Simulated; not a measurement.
# Bi4S5I3, r2SCAN: a self-consistent calculation at fixed positions

Program: an electronic-structure code (development build), plane waves with its own PAW datasets. The cell is a crystal's, with a point defect. It was generated, and needn't be a real material.

## Input

Lengths are in Å, energies in eV and positions fractional. Keys for the starting density, mixing and convergence are left out.

```yaml
crystal:
  lattice:
    - [8.169318, 0.026903, 0.064087]
    - [0.032278, 10.745593, 0.025617]
    - [0.031362, 0.010449, 4.14812]
  atoms:
    - { symbol: Bi, position: [0.161455, 0.125771, 0.246791] }
    - { symbol: Bi, position: [0.865159, 0.90689, 0.746047] }
    - { symbol: Bi, position: [0.654529, 0.378101, 0.284778] }
    - { symbol: Bi, position: [0.434149, 0.634833, 0.700191] }
    - { symbol: S, position: [0.476444, 0.834913, 0.263865] }
    - { symbol: I, position: [0.511983, 0.207234, 0.824831] }
    - { symbol: I, position: [0.990958, 0.69197, 0.330615] }
    - { symbol: I, position: [0.982837, 0.342719, 0.793232] }
    - { symbol: S, position: [0.843377, 0.025457, 0.237436] }
    - { symbol: S, position: [0.142938, 0.966248, 0.705236] }
    - { symbol: S, position: [0.321838, 0.47393, 0.247257] }
    - { symbol: S, position: [0.680807, 0.524133, 0.682727] }
kpoints:
  mp_grid: { grid: [3, 2, 4], shift: [0.5, 0.5, 0.5] }
magnetization:
  spin_polarized: false
scf:
  occupations: { method: fermi_dirac }
  lower_state_search: "off"
hamiltonian:
  pseudopotentials: { kind: paw }
  xc: r2scan
basis:
  ecutwfc: 500
```

## Result

- Free energy: -76757.2668 eV per cell, -6396.4389 eV per atom (its zero depends on the PAW datasets)
- Energy extrapolated to zero smearing: -76757.1737 eV per cell
- Valence electrons: 141
- k-points at the start of the run: 12
- Spin: not polarised

Electrons near each atom are the smooth valence density's integral over a sphere (radii in Å: Bi 1.40, S 1.32, I 1.40). The spheres may overlap, only waves up to 11 Å⁻¹ are summed, and the values aren't ionic charges.

| Atom | Electrons |
|---|---|
| Bi 1 | 12.58 |
| Bi 2 | 12.94 |
| Bi 3 | 12.80 |
| Bi 4 | 12.73 |
| S 5 | 5.01 |
| I 6 | 15.13 |
| I 7 | 15.08 |
| I 8 | 15.07 |
| S 9 | 5.48 |
| S 10 | 5.42 |
| S 11 | 5.14 |
| S 12 | 5.63 |

Long-wave Fourier components of the smooth valence density, as its integral over the cell times exp(-iG·r), in electrons:

| h k l | d, Å | Re | Im |
|---|---|---|---|
| 0 1 0 | 10.745 | -5.45 | -10.2 |
| 1 0 0 | 8.168 | 8.09 | 7.59 |
| 1 1 0 | 6.522 | 15.0 | 3.33 |
| 1 -1 0 | 6.483 | 13.9 | -12.7 |
| 0 2 0 | 5.373 | -9.66 | 0.26 |
| 1 2 0 | 4.502 | -21.5 | 13.9 |
| 1 -2 0 | 4.476 | 27.6 | -8.32 |
| 0 0 1 | 4.148 | -5.07 | 7.70 |
| 2 0 0 | 4.084 | 31.2 | 2.36 |
| 0 1 1 | 3.876 | 10.9 | -15.0 |
| 0 1 -1 | 3.863 | 0.63 | -15.9 |
| 2 1 0 | 3.826 | -32.0 | 4.20 |
| 2 -1 0 | 3.810 | 13.4 | -0.97 |
| 1 0 1 | 3.721 | -10.0 | -8.29 |

This state isn't known to be the ground state.
